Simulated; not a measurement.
# CdF2, r2SCAN: a self-consistent calculation at fixed positions

Program: an electronic-structure code (development build), plane waves with its own PAW datasets. The cell matches entry 9009006 of the Crystallography Open Database, at 1.038 times its volume per atom.

## Input

Lengths are in Å, energies in eV and positions fractional. Keys for the starting density, mixing and convergence are left out.

```yaml
crystal:
  lattice:
    - [0.0, 2.727814, 2.727814]
    - [2.727814, 0.0, 2.727814]
    - [2.727814, 2.727814, 0.0]
  atoms:
    - { symbol: Cd, position: [0.0, 0.0, 0.0] }
    - { symbol: F, position: [0.25, 0.25, 0.25] }
    - { symbol: F, position: [0.75, 0.75, 0.75] }
kpoints:
  mp_grid: { grid: [6, 6, 6], shift: [0.0, 0.0, 0.0] }
magnetization:
  spin_polarized: false
scf:
  occupations: { method: fermi_dirac, width: 0.053 }
  lower_state_search: "off"
hamiltonian:
  pseudopotentials: { kind: paw }
  xc: r2scan
basis:
  ecutwfc: 500
```

## Result

- Free energy: -9889.3595 eV per cell, -3296.4532 eV per atom (its zero depends on the PAW datasets)
- Energy extrapolated to zero smearing: -9889.3595 eV per cell
- Valence electrons: 34
- k-points at the start of the run: 16
- Spin: not polarised

Electrons near each atom are the smooth valence density's integral over a sphere (radii in Å: Cd 1.40, F 0.96). The spheres may overlap, only waves up to 11 Å⁻¹ are summed, and the values aren't ionic charges.

| Atom | Electrons |
|---|---|
| Cd 1 | 18.45 |
| F 2 | 6.72 |
| F 3 | 6.72 |

Long-wave Fourier components of the smooth valence density, as its integral over the cell times exp(-iG·r), in electrons:

| h k l | d, Å | Re | Im |
|---|---|---|---|
| 0 0 1 | 3.150 | 13.9 | 0.00 |
| 0 1 0 | 3.150 | 13.9 | 0.00 |
| 1 0 0 | 3.150 | 13.9 | 0.00 |
| 1 1 1 | 3.150 | 13.9 | 0.00 |
| 0 1 1 | 2.728 | 2.14 | 0.00 |
| 1 0 1 | 2.728 | 2.14 | 0.00 |
| 1 1 0 | 2.728 | 2.14 | 0.00 |
| 0 1 -1 | 1.929 | 16.6 | 0.00 |
| 1 0 -1 | 1.929 | 16.6 | 0.00 |
| 1 1 2 | 1.929 | 16.6 | 0.00 |
| 1 2 1 | 1.929 | 16.6 | 0.00 |
| 1 -1 0 | 1.929 | 16.6 | 0.00 |
| 2 1 1 | 1.929 | 16.6 | 0.00 |
| 0 1 2 | 1.645 | 7.07 | 0.00 |

This state isn't known to be the ground state.
